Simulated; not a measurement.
# Ge2Ru2Tb, r2SCAN: a self-consistent calculation at fixed positions

Program: an electronic-structure code (development build), plane waves with its own PAW datasets. The cell is strained, with displaced atoms. It was generated, and needn't be a real material.

## Input

Lengths are in Å, energies in eV and positions fractional. Keys for the starting density, mixing and convergence are left out.

```yaml
crystal:
  lattice:
    - [0.025316, 4.397598, -0.015412]
    - [4.358816, 0.025316, -0.029559]
    - [2.226537, 2.229429, -5.076776]
  atoms:
    - { symbol: Ge, position: [0.40712, 0.399427, 0.219813] }
    - { symbol: Ge, position: [0.657026, 0.659087, 0.743314] }
    - { symbol: Ru, position: [0.768589, 0.259074, 0.505035], spin: 2.0 }
    - { symbol: Ru, position: [0.249269, 0.757191, 0.495157], spin: 2.0 }
    - { symbol: Tb, position: [0.978848, 0.00015, 0.029944], spin: 6.0 }
kpoints:
  mp_grid: { grid: [5, 5, 4], shift: [0.0, 0.0, 0.5] }
magnetization:
  spin_polarized: true
scf:
  occupations: { method: fermi_dirac }
hamiltonian:
  pseudopotentials: { kind: paw }
  xc: r2scan
basis:
  ecutwfc: 500
```

## Result

- Free energy: -30346.7154 eV per cell, -6069.3431 eV per atom (its zero depends on the PAW datasets)
- Energy extrapolated to zero smearing: -30346.6520 eV per cell
- Valence electrons: 79
- k-points at the start of the run: 50
- Spin: collinear
- Total spin moment of the cell: about 6.1 μB

Electrons near each atom are the smooth valence density's integral over a sphere (radii in Å: Ge 1.40, Ru 1.40, Tb 1.40). The spheres may overlap, only waves up to 11 Å⁻¹ are summed, and the values aren't ionic charges. The spin moments are the program's own, from other spheres that don't overlap.

| Atom | Electrons | Spin moment, μB |
|---|---|---|
| Ge 1 | 13.21 | -0.01 |
| Ge 2 | 13.37 | -0.01 |
| Ru 3 | 15.11 | 0.01 |
| Ru 4 | 15.12 | 0.01 |
| Tb 5 | 16.57 | 5.98 |

Long-wave Fourier components of the smooth valence density, as its integral over the cell times exp(-iG·r), in electrons:

| h k l | d, Å | Re | Im |
|---|---|---|---|
| 0 0 1 | 5.054 | -9.81 | -2.67 |
| 1 0 1 | 4.043 | -5.22 | 0.81 |
| 1 0 0 | 4.022 | -0.29 | 4.92 |
| 0 1 1 | 4.022 | -2.80 | -1.48 |
| 0 1 0 | 3.983 | -1.32 | 2.77 |
| 1 1 1 | 3.113 | 10.9 | -3.78 |
| 1 -1 0 | 3.078 | 11.4 | 1.32 |
| 1 0 2 | 2.683 | 23.0 | -2.31 |
| 0 1 2 | 2.683 | 18.8 | -3.30 |
| 1 1 2 | 2.668 | 30.2 | -4.80 |
| 1 0 -1 | 2.666 | 20.5 | -0.35 |
| 0 1 -1 | 2.648 | 21.3 | -1.62 |
| 1 -1 -1 | 2.634 | 28.5 | 2.91 |
| 1 1 0 | 2.634 | 26.5 | -0.24 |

This state isn't known to be the ground state. An open f shell has many self-consistent states, and a run often ends in a higher one.
